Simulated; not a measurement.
# PtHgCl6Cs2, RPBE: a self-consistent calculation at fixed positions

Program: an electronic-structure code (development build), plane waves with its own PAW datasets. The cell is a known structure type with other elements put in, then strained and with its atoms displaced. It was generated, and needn't be a real material.

## Input

Lengths are in Å, energies in eV and positions fractional. Keys for the starting density, mixing and convergence are left out.

```yaml
crystal:
  lattice:
    - [-0.007377, 7.691702, 0.036593]
    - [7.67193, -0.007377, -0.027708]
    - [3.852547, 3.815393, -5.618598]
  atoms:
    - { symbol: Pt, position: [0.989624, 0.987639, 0.014559] }
    - { symbol: Hg, position: [0.497721, 0.499853, 0.99597] }
    - { symbol: Cl, position: [0.289587, 0.284034, 0.420662] }
    - { symbol: Cl, position: [0.709248, 0.703553, 0.577339] }
    - { symbol: Cs, position: [0.750743, 0.25368, 0.494569] }
    - { symbol: Cs, position: [0.254307, 0.753506, 0.499391] }
    - { symbol: Cl, position: [0.226427, 0.213855, 0.001832] }
    - { symbol: Cl, position: [0.218365, 0.779895, 1.2e-05] }
    - { symbol: Cl, position: [0.784062, 0.777676, 0.00913] }
    - { symbol: Cl, position: [0.788232, 0.226513, 0.99087] }
kpoints:
  mp_grid: { grid: [3, 3, 3], shift: [0.0, 0.5, 0.5] }
magnetization:
  spin_polarized: false
scf:
  occupations: { method: cold, width: 0.0471 }
  lower_state_search: "off"
hamiltonian:
  pseudopotentials: { kind: paw }
  xc: rpbe
basis:
  ecutwfc: 420
```

## Result

- Free energy: -44236.6850 eV per cell, -4423.6685 eV per atom (its zero depends on the PAW datasets)
- Energy extrapolated to zero smearing: -44236.6850 eV per cell
- Valence electrons: 98
- k-points at the start of the run: 14
- Spin: not polarised

Electrons near each atom are the smooth valence density's integral over a sphere (radii in Å: Pt 1.40, Hg 1.40, Cl 1.28, Cs 1.40). The spheres may overlap, only waves up to 11 Å⁻¹ are summed, and the values aren't ionic charges.

| Atom | Electrons |
|---|---|
| Pt 1 | 16.92 |
| Hg 2 | 18.53 |
| Cl 3 | 6.20 |
| Cl 4 | 6.21 |
| Cs 5 | 6.69 |
| Cs 6 | 6.69 |
| Cl 7 | 6.22 |
| Cl 8 | 6.24 |
| Cl 9 | 6.29 |
| Cl 10 | 6.23 |

Long-wave Fourier components of the smooth valence density, as its integral over the cell times exp(-iG·r), in electrons:

| h k l | d, Å | Re | Im |
|---|---|---|---|
| 1 0 0 | 6.377 | -0.14 | 0.62 |
| 0 1 1 | 6.359 | 0.24 | -0.82 |
| 1 0 1 | 6.321 | 0.48 | -1.29 |
| 0 1 0 | 6.316 | -0.41 | 1.08 |
| 0 0 1 | 5.623 | 32.9 | -1.35 |
| 1 -1 0 | 5.437 | 32.1 | -1.13 |
| 1 1 1 | 5.427 | 32.1 | 2.56 |
| 1 -1 -1 | 3.932 | 29.5 | 1.12 |
| 1 1 0 | 3.908 | 29.2 | 1.07 |
| 1 1 2 | 3.902 | 29.3 | 0.79 |
| 1 -1 1 | 3.886 | 29.0 | -1.44 |
| 2 0 1 | 3.846 | 28.6 | 2.29 |
| 0 2 1 | 3.836 | 28.5 | 1.71 |
| 1 0 -1 | 3.382 | 6.97 | 1.88 |

This state isn't known to be the ground state.
